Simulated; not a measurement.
# CsC, a composed functional: a self-consistent calculation at fixed positions

Program: an electronic-structure code (development build), plane waves with its own PAW datasets. The system is an isolated atom, molecule or cluster in a periodic box.

## Input

Lengths are in Å, energies in eV and positions fractional. Keys for the starting density, mixing and convergence are left out.

```yaml
crystal:
  lattice:
    - [13.286414, 0.0, 0.0]
    - [0.0, 13.873647, 0.0]
    - [0.0, 0.0, 11.797807]
  atoms:
    - { symbol: Cs, position: [0.56633051, 0.599519345, 0.50569983], spin: 2.22 }
    - { symbol: C, position: [0.43366949, 0.400480655, 0.49430017], spin: 2.22 }
kpoints:
  mp_grid: { grid: [1, 1, 1], shift: [0.0, 0.0, 0.0] }
magnetization:
  spin_polarized: true
scf:
  occupations: { method: methfessel_paxton, width: 0.0267 }
  lower_state_search: "off"
hamiltonian:
  pseudopotentials: { kind: paw }
  xc: { exchange: r2scan, correlation: pbesol }
basis:
  ecutwfc: 500
```

## Result

- Free energy: -5942.5284 eV per cell, -2971.2642 eV per atom (its zero depends on the PAW datasets)
- Valence electrons: 13
- Spin: collinear
- Total spin moment of the cell: about 3.0 μB

Electrons near each atom are the smooth valence density's integral over a sphere (radii in Å: Cs 1.40, C 1.06). The spheres may overlap, only waves up to 11 Å⁻¹ are summed, and the values aren't ionic charges. The spin moments are the program's own, from other spheres that don't overlap.

| Atom | Electrons | Spin moment, μB |
|---|---|---|
| Cs 1 | 6.68 | 0.04 |
| C 2 | 3.10 | 2.31 |

Long-wave Fourier components of the smooth valence density, as its integral over the cell times exp(-iG·r), in electrons:

| h k l | d, Å | Re | Im |
|---|---|---|---|
| 0 1 0 | 13.874 | -10.1 | 1.91 |
| 1 0 0 | 13.286 | -11.3 | 1.33 |
| 0 0 1 | 11.798 | -12.2 | 0.12 |
| 1 1 0 | 9.596 | 6.01 | -2.62 |
| 1 -1 0 | 9.596 | 11.6 | 0.65 |
| 0 1 1 | 8.988 | 9.25 | -1.88 |
| 0 1 -1 | 8.988 | 9.73 | -1.71 |
| 1 0 1 | 8.822 | 10.5 | -1.34 |
| 1 0 -1 | 8.822 | 10.8 | -1.14 |
| 1 1 1 | 7.444 | -5.31 | 2.50 |
| 1 1 -1 | 7.444 | -5.99 | 2.41 |
| 1 -1 1 | 7.444 | -11.0 | -0.50 |
| 1 -1 -1 | 7.444 | -10.8 | -0.71 |
| 0 2 0 | 6.937 | 3.47 | -2.59 |

This state isn't known to be the ground state.
